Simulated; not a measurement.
# NiBr2, a composed functional: a self-consistent calculation at fixed positions

Program: an electronic-structure code (development build), plane waves with its own PAW datasets. The cell matches entry 9009131 of the Crystallography Open Database, at 0.981 times its volume per atom.

## Input

Lengths are in Å, energies in eV and positions fractional. Keys for the starting density, mixing and convergence are left out.

```yaml
crystal:
  lattice:
    - [1.841867, 3.190204, 0.0]
    - [-1.841867, 3.190204, 0.0]
    - [0.0, -2.1268, 6.060079]
  atoms:
    - { symbol: Ni, position: [0.0, 0.0, 0.0] }
    - { symbol: Br, position: [0.255, 0.255, 0.765] }
    - { symbol: Br, position: [0.745, 0.745, 0.235] }
kpoints:
  mp_grid: { grid: [6, 6, 3], shift: [0.5, 0.5, 0.5] }
magnetization:
  spin_polarized: false
scf:
  occupations: { method: fermi_dirac }
  lower_state_search: "off"
hamiltonian:
  pseudopotentials: { kind: paw }
  xc: { exchange: slater, correlation: lda }
basis:
  ecutwfc: 420
```

## Result

- Free energy: -11161.5742 eV per cell, -3720.5247 eV per atom (its zero depends on the PAW datasets)
- Energy extrapolated to zero smearing: -11161.4787 eV per cell
- Valence electrons: 32
- k-points at the start of the run: 33
- Spin: not polarised

Electrons near each atom are the smooth valence density's integral over a sphere (radii in Å: Ni 1.38, Br 1.40). The spheres may overlap, only waves up to 11 Å⁻¹ are summed, and the values aren't ionic charges.

| Atom | Electrons |
|---|---|
| Ni 1 | 17.38 |
| Br 2 | 6.00 |
| Br 3 | 6.00 |

Long-wave Fourier components of the smooth valence density, as its integral over the cell times exp(-iG·r), in electrons:

| h k l | d, Å | Re | Im |
|---|---|---|---|
| 0 0 1 | 6.060 | 17.6 | 0.00 |
| 1 0 0 | 3.142 | 13.6 | 0.00 |
| 1 1 -1 | 3.142 | 13.6 | 0.00 |
| 0 1 0 | 3.142 | 13.6 | 0.00 |
| 0 0 2 | 3.030 | 8.03 | 0.00 |
| 1 0 -1 | 3.010 | 7.92 | 0.00 |
| 0 1 -1 | 3.010 | 7.92 | 0.00 |
| 1 1 0 | 3.010 | 7.91 | 0.00 |
| 1 1 -2 | 2.611 | 16.7 | 0.00 |
| 0 1 1 | 2.611 | 16.7 | 0.00 |
| 1 0 1 | 2.611 | 16.7 | 0.00 |
| 0 1 -2 | 2.398 | 11.4 | 0.00 |
| 1 0 -2 | 2.398 | 11.4 | 0.00 |
| 1 1 1 | 2.398 | 11.4 | 0.00 |

This state isn't known to be the ground state.
